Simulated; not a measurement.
# As6Sb2O6, r2SCAN: a self-consistent calculation at fixed positions

Program: an electronic-structure code (development build), plane waves with its own PAW datasets. The cell is a known structure type with other elements put in, at an estimated volume. It was generated, and needn't be a real material.

## Input

Lengths are in Å, energies in eV and positions fractional. Keys for the starting density, mixing and convergence are left out.

```yaml
crystal:
  lattice:
    - [0.0, 3.745692, 0.0]
    - [6.321051, -1.872846, 0.0]
    - [-0.961196, 1.872846, -9.950165]
  atoms:
    - { symbol: As, position: [0.11901, 0.79415, 0.55613] }
    - { symbol: As, position: [0.88099, 0.20585, 0.44387] }
    - { symbol: As, position: [0.34352, 0.89398, 0.20694] }
    - { symbol: As, position: [0.65648, 0.10602, 0.79306] }
    - { symbol: As, position: [0.87253, 0.64543, 0.90037] }
    - { symbol: As, position: [0.12747, 0.35457, 0.09963] }
    - { symbol: Sb, position: [0.38089, 0.44292, 0.68114] }
    - { symbol: Sb, position: [0.61911, 0.55708, 0.31886] }
    - { symbol: O, position: [0.311, 0.0315, 0.4095] }
    - { symbol: O, position: [0.689, 0.9685, 0.5905] }
    - { symbol: O, position: [0.3367, 0.6878, 0.0144] }
    - { symbol: O, position: [0.6633, 0.3122, 0.9856] }
    - { symbol: O, position: [0.9358, 0.0679, 0.1963] }
    - { symbol: O, position: [0.0642, 0.9321, 0.8037] }
kpoints:
  mp_grid: { grid: [5, 3, 2], shift: [0.5, 0.5, 0.5] }
magnetization:
  spin_polarized: false
scf:
  occupations: { method: gaussian, width: 0.0248 }
  lower_state_search: "off"
hamiltonian:
  pseudopotentials: { kind: paw }
  xc: r2scan
basis:
  ecutwfc: 500
```

## Result

- Free energy: -45583.6844 eV per cell, -3255.9775 eV per atom (its zero depends on the PAW datasets)
- Energy extrapolated to zero smearing: -45583.6844 eV per cell
- Valence electrons: 156
- k-points at the start of the run: 15
- Spin: not polarised

Electrons near each atom are the smooth valence density's integral over a sphere (radii in Å: As 1.40, Sb 1.40, O 0.95). The spheres may overlap, only waves up to 11 Å⁻¹ are summed, and the values aren't ionic charges.

| Atom | Electrons |
|---|---|
| As 1 | 13.61 |
| As 2 | 13.61 |
| As 3 | 13.71 |
| As 4 | 13.71 |
| As 5 | 13.68 |
| As 6 | 13.68 |
| Sb 7 | 13.02 |
| Sb 8 | 13.02 |
| O 9 | 5.61 |
| O 10 | 5.61 |
| O 11 | 5.55 |
| O 12 | 5.55 |
| O 13 | 5.56 |
| O 14 | 5.56 |

Long-wave Fourier components of the smooth valence density, as its integral over the cell times exp(-iG·r), in electrons:

| h k l | d, Å | Re | Im |
|---|---|---|---|
| 0 0 1 | 9.950 | -2.20 | 0.00 |
| 0 1 0 | 6.292 | 4.44 | 0.00 |
| 0 1 -1 | 5.565 | -12.4 | 0.00 |
| 0 1 1 | 5.101 | -15.6 | 0.00 |
| 0 0 2 | 4.975 | -3.52 | 0.00 |
| 0 1 -2 | 4.099 | -8.28 | 0.00 |
| 0 1 2 | 3.732 | -9.13 | 0.00 |
| 1 0 0 | 3.550 | 4.67 | 0.00 |
| 1 -1 1 | 3.550 | 4.67 | 0.00 |
| 1 0 1 | 3.516 | -9.92 | 0.00 |
| 1 -1 0 | 3.516 | -9.92 | 0.00 |
| 0 0 3 | 3.317 | -11.1 | 0.00 |
| 1 0 -1 | 3.194 | 11.8 | 0.00 |
| 1 -1 2 | 3.194 | 11.8 | 0.00 |

This state isn't known to be the ground state.
